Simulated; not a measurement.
# In4Au2Ca2, a composed functional: a self-consistent calculation at fixed positions

Program: an electronic-structure code (development build), plane waves with its own PAW datasets. The cell is strained, with displaced atoms. It was generated, and needn't be a real material.

## Input

Lengths are in Å, energies in eV and positions fractional. Keys for the starting density, mixing and convergence are left out.

```yaml
crystal:
  lattice:
    - [4.482948, 0.068312, 0.049035]
    - [2.161029, -5.197795, 0.032831]
    - [-0.08163, 0.011752, -8.126699]
  atoms:
    - { symbol: In, position: [0.296531, 0.278361, 0.930121] }
    - { symbol: In, position: [0.585732, 0.72509, 0.421485] }
    - { symbol: In, position: [0.609009, 0.672239, 0.073708] }
    - { symbol: In, position: [0.314482, 0.287665, 0.568861] }
    - { symbol: Au, position: [0.780107, 0.405916, 0.777689] }
    - { symbol: Au, position: [0.231195, 0.580849, 0.256904] }
    - { symbol: Ca, position: [0.0821, 0.837724, 0.756908] }
    - { symbol: Ca, position: [0.850765, 0.172639, 0.281598] }
kpoints:
  mp_grid: { grid: [4, 4, 3], shift: [0.5, 0.5, 0.5] }
magnetization:
  spin_polarized: false
scf:
  occupations: { method: fermi_dirac }
  lower_state_search: "off"
hamiltonian:
  pseudopotentials: { kind: paw }
  xc:
    exchange: { pbe: { weight: 1.0, kappa: 1.113, mu: 0.1653 } }
    correlation: lda
basis:
  ecutwfc: 420
```

## Result

- Free energy: -52412.8321 eV per cell, -6551.6040 eV per atom (its zero depends on the PAW datasets)
- Energy extrapolated to zero smearing: -52412.7902 eV per cell
- Valence electrons: 110
- k-points at the start of the run: 24
- Spin: not polarised

Electrons near each atom are the smooth valence density's integral over a sphere (radii in Å: In 1.40, Au 1.40, Ca 1.40). The spheres may overlap, only waves up to 11 Å⁻¹ are summed, and the values aren't ionic charges.

| Atom | Electrons |
|---|---|
| In 1 | 11.66 |
| In 2 | 11.70 |
| In 3 | 11.68 |
| In 4 | 11.55 |
| Au 5 | 18.07 |
| Au 6 | 18.16 |
| Ca 7 | 8.44 |
| Ca 8 | 8.48 |

Long-wave Fourier components of the smooth valence density, as its integral over the cell times exp(-iG·r), in electrons:

| h k l | d, Å | Re | Im |
|---|---|---|---|
| 0 0 1 | 8.125 | 1.04 | -0.98 |
| 0 1 0 | 5.230 | -30.6 | -2.32 |
| 0 1 -1 | 4.405 | -24.1 | -3.48 |
| 0 1 1 | 4.391 | 15.4 | 1.28 |
| 1 0 0 | 4.165 | -7.44 | -4.93 |
| 1 1 0 | 4.074 | 2.71 | -5.71 |
| 0 0 2 | 4.063 | -18.3 | 9.91 |
| 1 0 -1 | 3.734 | 8.17 | -4.53 |
| 1 0 1 | 3.679 | -5.58 | 9.39 |
| 1 1 -1 | 3.672 | -9.00 | 0.41 |
| 1 1 1 | 3.612 | 9.58 | -8.58 |
| 0 1 -2 | 3.214 | 7.29 | -0.37 |
| 0 1 2 | 3.203 | 12.5 | -1.96 |
| 1 0 -2 | 2.935 | -18.0 | -7.08 |

This state isn't known to be the ground state.
